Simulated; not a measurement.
# SeO2Yb2, r2SCAN: a self-consistent calculation at fixed positions

Program: an electronic-structure code (development build), plane waves with its own PAW datasets. The cell is disordered. It was generated, and needn't be a real material.

## Input

Lengths are in Å, energies in eV and positions fractional. Keys for the starting density, mixing and convergence are left out.

```yaml
crystal:
  lattice:
    - [3.954207, 0.985025, -0.650175]
    - [-0.957535, 5.334694, -0.465239]
    - [0.253876, -0.755683, 4.240285]
  atoms:
    - { symbol: Se, position: [0.319486, 0.341731, 0.407086] }
    - { symbol: O, position: [0.078758, 0.110769, 0.773419] }
    - { symbol: O, position: [0.943802, 0.061101, 0.167726] }
    - { symbol: Yb, position: [0.742812, 0.467721, 0.005595] }
    - { symbol: Yb, position: [0.56344, 0.891384, 0.606885] }
kpoints:
  mp_grid: { grid: [5, 4, 4], shift: [0.5, 0.0, 0.5] }
magnetization:
  spin_polarized: false
scf:
  occupations: { method: fermi_dirac, width: 0.0232 }
  lower_state_search: standard
hamiltonian:
  pseudopotentials: { kind: paw }
  xc: r2scan
basis:
  ecutwfc: 500
```

## Result

- Free energy: -34227.2845 eV per cell, -6845.4569 eV per atom (its zero depends on the PAW datasets)
- Energy extrapolated to zero smearing: -34227.2814 eV per cell
- Valence electrons: 76
- k-points at the start of the run: 40
- Spin: not polarised

Electrons near each atom are the smooth valence density's integral over a sphere (radii in Å: Se 1.40, O 0.95, Yb 1.40). The spheres may overlap, only waves up to 11 Å⁻¹ are summed, and the values aren't ionic charges.

| Atom | Electrons |
|---|---|
| Se 1 | 15.15 |
| O 2 | 5.53 |
| O 3 | 5.46 |
| Yb 4 | 22.09 |
| Yb 5 | 22.05 |

Long-wave Fourier components of the smooth valence density, as its integral over the cell times exp(-iG·r), in electrons:

| h k l | d, Å | Re | Im |
|---|---|---|---|
| 0 1 0 | 5.239 | -2.52 | -8.51 |
| 0 0 1 | 4.127 | -3.40 | 4.79 |
| 1 0 0 | 4.082 | -14.5 | 14.1 |
| 0 1 -1 | 3.746 | -9.12 | -18.6 |
| 1 1 0 | 3.290 | -11.8 | -16.2 |
| 1 -1 0 | 3.154 | 8.48 | 3.75 |
| 1 0 -1 | 3.101 | 23.5 | 27.2 |
| 1 1 -1 | 2.982 | 12.0 | -11.7 |
| 0 1 1 | 2.898 | -28.2 | 6.37 |
| 1 0 1 | 2.737 | 11.6 | 12.7 |
| 0 2 0 | 2.619 | 16.8 | 23.1 |
| 1 -1 1 | 2.581 | -9.37 | -33.0 |
| 0 2 -1 | 2.527 | 18.3 | -16.4 |
| 1 -1 -1 | 2.437 | 3.54 | -15.9 |

This state isn't known to be the ground state.
